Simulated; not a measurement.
# Zr3Cl6Sc, a composed functional: a self-consistent calculation at fixed positions

Program: an electronic-structure code (development build), plane waves with its own PAW datasets. The cell is a known structure type with other elements put in, then strained and with its atoms displaced. It was generated, and needn't be a real material.

## Input

Lengths are in Å, energies in eV and positions fractional. Keys for the starting density, mixing and convergence are left out.

```yaml
crystal:
  lattice:
    - [-0.014677, 4.76623, 4.823226]
    - [4.897758, -0.029727, 4.838276]
    - [4.882196, 4.765718, -0.014165]
  atoms:
    - { symbol: Zr, position: [0.260894, 0.249827, 0.236911] }
    - { symbol: Zr, position: [0.759271, 0.756786, 0.750154] }
    - { symbol: Zr, position: [0.495864, 0.494867, 0.501141] }
    - { symbol: Cl, position: [0.226265, 0.778501, 0.759601] }
    - { symbol: Cl, position: [0.778694, 0.226963, 0.769573] }
    - { symbol: Cl, position: [0.768384, 0.226755, 0.232752] }
    - { symbol: Cl, position: [0.234504, 0.766934, 0.231679] }
    - { symbol: Cl, position: [0.762706, 0.772779, 0.219829] }
    - { symbol: Cl, position: [0.223723, 0.243047, 0.758342] }
    - { symbol: Sc, position: [0.005217, 0.99466, 0.995638] }
kpoints:
  mp_grid: { grid: [3, 3, 3], shift: [0.0, 0.0, 0.5] }
magnetization:
  spin_polarized: false
scf:
  occupations: { method: fermi_dirac }
  lower_state_search: "off"
hamiltonian:
  pseudopotentials: { kind: paw }
  xc: { exchange: { rpbe: 0.24, rpw86: 0.76 }, correlation: pbe }
basis:
  ecutwfc: 420
```

## Result

- Free energy: -21352.9041 eV per cell, -2135.2904 eV per atom (its zero depends on the PAW datasets)
- Energy extrapolated to zero smearing: -21352.5742 eV per cell
- Valence electrons: 89
- k-points at the start of the run: 14
- Spin: not polarised

Electrons near each atom are the smooth valence density's integral over a sphere (radii in Å: Zr 1.40, Cl 1.28, Sc 1.40). The spheres may overlap, only waves up to 11 Å⁻¹ are summed, and the values aren't ionic charges.

| Atom | Electrons |
|---|---|
| Zr 1 | 9.78 |
| Zr 2 | 9.78 |
| Zr 3 | 10.04 |
| Cl 4 | 6.36 |
| Cl 5 | 6.41 |
| Cl 6 | 6.33 |
| Cl 7 | 6.38 |
| Cl 8 | 6.36 |
| Cl 9 | 6.37 |
| Sc 10 | 10.76 |

Long-wave Fourier components of the smooth valence density, as its integral over the cell times exp(-iG·r), in electrons:

| h k l | d, Å | Re | Im |
|---|---|---|---|
| 0 1 0 | 5.610 | 4.45 | -0.09 |
| 1 0 0 | 5.586 | 4.07 | -0.53 |
| 0 0 1 | 5.586 | 4.17 | 0.49 |
| 1 1 1 | 5.564 | 2.50 | -0.12 |
| 0 1 1 | 4.897 | 11.1 | 0.69 |
| 1 1 0 | 4.838 | 11.0 | 1.85 |
| 1 0 1 | 4.781 | 10.9 | 2.60 |
| 1 2 1 | 3.442 | 19.5 | -0.06 |
| 1 0 -1 | 3.441 | 19.5 | -1.65 |
| 1 -1 0 | 3.432 | 19.7 | -0.11 |
| 0 1 -1 | 3.411 | 19.4 | -0.09 |
| 1 1 2 | 3.410 | 19.3 | 1.59 |
| 2 1 1 | 3.390 | 19.3 | -0.88 |
| 0 2 1 | 2.950 | -1.87 | 0.33 |

This state isn't known to be the ground state.
